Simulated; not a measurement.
# O6Ba2YRu, PBE: a self-consistent calculation at fixed positions

Program: an electronic-structure code (development build), plane waves with its own PAW datasets. The cell is strained, with displaced atoms. It was generated, and needn't be a real material.

## Input

Lengths are in Å, energies in eV and positions fractional. Keys for the starting density, mixing and convergence are left out.

```yaml
crystal:
  lattice:
    - [-0.105031, 3.978898, 4.380597]
    - [4.174563, -0.038836, 4.314402]
    - [4.22066, 3.9588, -0.084933]
  atoms:
    - { symbol: O, position: [0.742993, 0.262811, 0.275538] }
    - { symbol: O, position: [0.242259, 0.724739, 0.28472] }
    - { symbol: O, position: [0.237021, 0.731044, 0.759282] }
    - { symbol: O, position: [0.726122, 0.2726, 0.742536] }
    - { symbol: O, position: [0.262437, 0.279643, 0.709095] }
    - { symbol: O, position: [0.738431, 0.741204, 0.288218] }
    - { symbol: Ba, position: [0.243627, 0.254986, 0.274942] }
    - { symbol: Ba, position: [0.800902, 0.715941, 0.744532] }
    - { symbol: "Y", position: [0.975573, 0.029237, 0.975451] }
    - { symbol: Ru, position: [0.513685, 0.520501, 0.473635] }
kpoints:
  mp_grid: { grid: [4, 4, 4], shift: [0.0, 0.0, 0.0] }
magnetization:
  spin_polarized: false
scf:
  occupations: { method: fermi_dirac, width: 0.1241 }
  lower_state_search: "off"
hamiltonian:
  pseudopotentials: { kind: paw }
  xc: pbe
basis:
  ecutwfc: 420
```

## Result

- Free energy: -25038.9909 eV per cell, -2503.8991 eV per atom (its zero depends on the PAW datasets)
- Energy extrapolated to zero smearing: -25038.8004 eV per cell
- Valence electrons: 83
- k-points at the start of the run: 36
- Spin: not polarised

Electrons near each atom are the smooth valence density's integral over a sphere (radii in Å: O 0.95, Ba 1.40, Y 1.40, Ru 1.40). The spheres may overlap, only waves up to 11 Å⁻¹ are summed, and the values aren't ionic charges.

| Atom | Electrons |
|---|---|
| O 1 | 5.66 |
| O 2 | 5.69 |
| O 3 | 5.63 |
| O 4 | 5.79 |
| O 5 | 5.62 |
| O 6 | 5.65 |
| Ba 7 | 7.38 |
| Ba 8 | 7.41 |
| Y 9 | 9.39 |
| Ru 10 | 15.75 |

Long-wave Fourier components of the smooth valence density, as its integral over the cell times exp(-iG·r), in electrons:

| h k l | d, Å | Re | Im |
|---|---|---|---|
| 1 0 0 | 4.919 | -3.77 | 1.85 |
| 0 0 1 | 4.885 | -10.6 | -0.51 |
| 0 1 0 | 4.826 | -10.4 | 0.09 |
| 1 1 1 | 4.764 | -5.98 | 1.52 |
| 1 1 0 | 4.388 | 18.4 | 0.49 |
| 0 1 1 | 4.248 | 18.8 | -0.57 |
| 1 0 1 | 3.988 | 18.3 | 4.54 |
| 1 0 -1 | 3.107 | 13.0 | -2.79 |
| 1 2 1 | 3.000 | 12.6 | -0.65 |
| 0 1 -1 | 2.958 | 12.3 | -2.48 |
| 2 1 1 | 2.944 | 11.6 | -1.64 |
| 1 -1 0 | 2.929 | 11.5 | 0.05 |
| 1 1 2 | 2.887 | 11.3 | 2.71 |
| 2 1 0 | 2.639 | -0.90 | 3.43 |

This state isn't known to be the ground state.
